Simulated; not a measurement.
# Sr2Mg2F8, r2SCAN: a self-consistent calculation at fixed positions

Program: an electronic-structure code (development build), plane waves with its own PAW datasets. The cell is strained, with displaced atoms. It was generated, and needn't be a real material.

## Input

Lengths are in Å, energies in eV and positions fractional. Keys for the starting density, mixing and convergence are left out.

```yaml
crystal:
  lattice:
    - [3.910139, -0.005221, 0.011466]
    - [1.964675, -7.271363, -0.012647]
    - [-0.01642, -0.014305, -5.601392]
  atoms:
    - { symbol: Sr, position: [0.333139, 0.31924, 0.948386] }
    - { symbol: Sr, position: [0.665048, 0.677903, 0.446259] }
    - { symbol: Mg, position: [0.910604, 0.172109, 0.407911] }
    - { symbol: Mg, position: [0.080929, 0.833946, 0.908644] }
    - { symbol: F, position: [0.840219, 0.318627, 0.686767] }
    - { symbol: F, position: [0.151605, 0.680579, 0.19257] }
    - { symbol: F, position: [0.028058, 0.930407, 0.570707] }
    - { symbol: F, position: [0.961219, 0.06202, 0.06677] }
    - { symbol: F, position: [0.805536, 0.402008, 0.218934] }
    - { symbol: F, position: [0.189746, 0.60205, 0.71115] }
    - { symbol: F, position: [0.405898, 0.170682, 0.38793] }
    - { symbol: F, position: [0.585675, 0.825867, 0.887973] }
kpoints:
  mp_grid: { grid: [5, 3, 3], shift: [0.0, 0.0, 0.0] }
magnetization:
  spin_polarized: false
scf:
  occupations: { method: fermi_dirac, width: 0.0138 }
  lower_state_search: "off"
hamiltonian:
  pseudopotentials: { kind: paw }
  xc: r2scan
basis:
  ecutwfc: 500
```

## Result

- Free energy: -17466.0010 eV per cell, -1455.5001 eV per atom (its zero depends on the PAW datasets)
- Energy extrapolated to zero smearing: -17466.0010 eV per cell
- Valence electrons: 96
- k-points at the start of the run: 23
- Spin: not polarised

Electrons near each atom are the smooth valence density's integral over a sphere (radii in Å: Sr 1.40, Mg 1.40, F 0.96). The spheres may overlap, only waves up to 11 Å⁻¹ are summed, and the values aren't ionic charges.

| Atom | Electrons |
|---|---|
| Sr 1 | 8.00 |
| Sr 2 | 8.03 |
| Mg 3 | 10.09 |
| Mg 4 | 10.16 |
| F 5 | 6.79 |
| F 6 | 6.79 |
| F 7 | 6.79 |
| F 8 | 6.79 |
| F 9 | 6.79 |
| F 10 | 6.79 |
| F 11 | 6.79 |
| F 12 | 6.79 |

Long-wave Fourier components of the smooth valence density, as its integral over the cell times exp(-iG·r), in electrons:

| h k l | d, Å | Re | Im |
|---|---|---|---|
| 0 1 0 | 7.269 | 3.79 | 0.30 |
| 0 0 1 | 5.601 | -0.44 | -0.13 |
| 0 1 1 | 4.448 | -9.21 | 7.67 |
| 0 1 -1 | 4.426 | 10.6 | 6.85 |
| 1 1 0 | 3.778 | 17.7 | 0.48 |
| 1 0 0 | 3.773 | 20.3 | 0.69 |
| 0 2 0 | 3.634 | -17.9 | 0.28 |
| 1 0 -1 | 3.140 | -5.46 | -8.59 |
| 1 1 -1 | 3.139 | 5.48 | 8.23 |
| 1 1 1 | 3.126 | -5.63 | 8.86 |
| 1 0 1 | 3.119 | 5.30 | -8.44 |
| 0 2 1 | 3.056 | -15.5 | 15.7 |
| 1 2 0 | 3.047 | -1.33 | 0.73 |
| 0 2 -1 | 3.042 | 16.6 | 16.1 |

This state isn't known to be the ground state.
